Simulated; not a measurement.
# Hf2, PBE: a self-consistent calculation at fixed positions

Program: an electronic-structure code (development build), plane waves with its own PAW datasets. The cell is strained, with displaced atoms. It was generated, and needn't be a real material.

## Input

Lengths are in Å, energies in eV and positions fractional. Keys for the starting density, mixing and convergence are left out.

```yaml
crystal:
  lattice:
    - [-2.23706, 4.620674, 2.28886]
    - [2.239007, 0.031333, 2.228141]
    - [2.309076, 2.365713, -0.038737]
  atoms:
    - { symbol: Hf, position: [0.007005, 0.981223, 0.998042] }
    - { symbol: Hf, position: [0.497525, 0.499479, 0.008642] }
kpoints:
  mp_grid: { grid: [4, 7, 7], shift: [0.5, 0.0, 0.0] }
magnetization:
  spin_polarized: false
scf:
  occupations: { method: fermi_dirac, width: 0.0101 }
  lower_state_search: "off"
hamiltonian:
  pseudopotentials: { kind: paw }
  xc: pbe
basis:
  ecutwfc: 420
```

## Result

- Free energy: -31442.4961 eV per cell, -15721.2481 eV per atom (its zero depends on the PAW datasets)
- Energy extrapolated to zero smearing: -31442.4953 eV per cell
- Valence electrons: 52
- k-points at the start of the run: 98
- Spin: not polarised

Electrons near each atom are the smooth valence density's integral over a sphere (radii in Å: Hf 1.40). The spheres may overlap, only waves up to 11 Å⁻¹ are summed, and the values aren't ionic charges.

| Atom | Electrons |
|---|---|
| Hf 1 | 23.90 |
| Hf 2 | 23.90 |

Long-wave Fourier components of the smooth valence density, as its integral over the cell times exp(-iG·r), in electrons:

| h k l | d, Å | Re | Im |
|---|---|---|---|
| 1 0 0 | 5.278 | -0.02 | -1.34 |
| 1 0 1 | 2.830 | 0.00 | 0.10 |
| 0 1 1 | 2.744 | -0.12 | 2.95 |
| 0 1 0 | 2.709 | -0.11 | 1.83 |
| 0 0 1 | 2.699 | 32.1 | -0.67 |
| 2 0 0 | 2.639 | 31.5 | -0.90 |
| 1 1 1 | 2.638 | 31.5 | 0.80 |
| 1 -1 0 | 2.591 | 30.9 | -2.32 |
| 2 0 1 | 2.329 | 28.4 | -1.40 |
| 1 -1 -1 | 2.272 | 27.5 | -1.48 |
| 1 1 0 | 2.262 | 27.6 | 1.28 |
| 1 0 -1 | 2.125 | 0.01 | -1.63 |
| 2 1 1 | 2.102 | -0.01 | 0.82 |
| 2 -1 0 | 2.070 | -0.26 | -2.92 |

This state isn't known to be the ground state.
